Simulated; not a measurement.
# F6MoNa, PBE: a self-consistent calculation at fixed positions

Program: an electronic-structure code (development build), plane waves with its own PAW datasets. The cell matches entry 1535938 of the Crystallography Open Database, at 0.974 times its volume per atom.

## Input

Lengths are in Å, energies in eV and positions fractional. Keys for the starting density, mixing and convergence are left out.

```yaml
crystal:
  lattice:
    - [0.0, 4.060645, 4.060645]
    - [4.060645, 0.0, 4.060645]
    - [4.060645, 4.060645, 0.0]
  atoms:
    - { symbol: F, position: [0.788, 0.212, 0.212] }
    - { symbol: F, position: [0.212, 0.788, 0.212] }
    - { symbol: F, position: [0.212, 0.788, 0.788] }
    - { symbol: F, position: [0.788, 0.212, 0.788] }
    - { symbol: F, position: [0.212, 0.212, 0.788] }
    - { symbol: F, position: [0.788, 0.788, 0.212] }
    - { symbol: Mo, position: [0.0, 0.0, 0.0] }
    - { symbol: Na, position: [0.5, 0.5, 0.5] }
kpoints:
  mp_grid: { grid: [4, 4, 4], shift: [0.0, 0.0, 0.0] }
magnetization:
  spin_polarized: false
scf:
  occupations: { method: methfessel_paxton, width: 0.0107 }
  lower_state_search: "off"
hamiltonian:
  pseudopotentials: { kind: paw }
  xc: pbe
basis:
  ecutwfc: 420
```

## Result

- Free energy: -11293.2273 eV per cell, -1411.6534 eV per atom (its zero depends on the PAW datasets)
- Energy extrapolated to zero smearing: -11293.2271 eV per cell
- Valence electrons: 65
- k-points at the start of the run: 8
- Spin: not polarised

Electrons near each atom are the smooth valence density's integral over a sphere (radii in Å: F 0.96, Mo 1.40, Na 1.40). The spheres may overlap, only waves up to 11 Å⁻¹ are summed, and the values aren't ionic charges.

| Atom | Electrons |
|---|---|
| F 1 | 6.88 |
| F 2 | 6.88 |
| F 3 | 6.88 |
| F 4 | 6.88 |
| F 5 | 6.88 |
| F 6 | 6.88 |
| Mo 7 | 16.59 |
| Na 8 | 8.30 |

Long-wave Fourier components of the smooth valence density, as its integral over the cell times exp(-iG·r), in electrons:

| h k l | d, Å | Re | Im |
|---|---|---|---|
| 0 0 1 | 4.689 | 11.7 | 0.00 |
| 0 1 0 | 4.689 | 11.7 | 0.00 |
| 1 0 0 | 4.689 | 11.7 | 0.00 |
| 1 1 1 | 4.689 | 11.7 | 0.00 |
| 0 1 1 | 4.061 | 30.5 | 0.00 |
| 1 0 1 | 4.061 | 30.5 | 0.00 |
| 1 1 0 | 4.061 | 30.5 | 0.00 |
| 0 1 -1 | 2.871 | 5.45 | 0.00 |
| 1 0 -1 | 2.871 | 5.45 | 0.00 |
| 1 1 2 | 2.871 | 5.45 | 0.00 |
| 1 2 1 | 2.871 | 5.45 | 0.00 |
| 1 -1 0 | 2.871 | 5.45 | 0.00 |
| 2 1 1 | 2.871 | 5.45 | 0.00 |
| 0 1 2 | 2.449 | -1.81 | 0.00 |

This state isn't known to be the ground state.
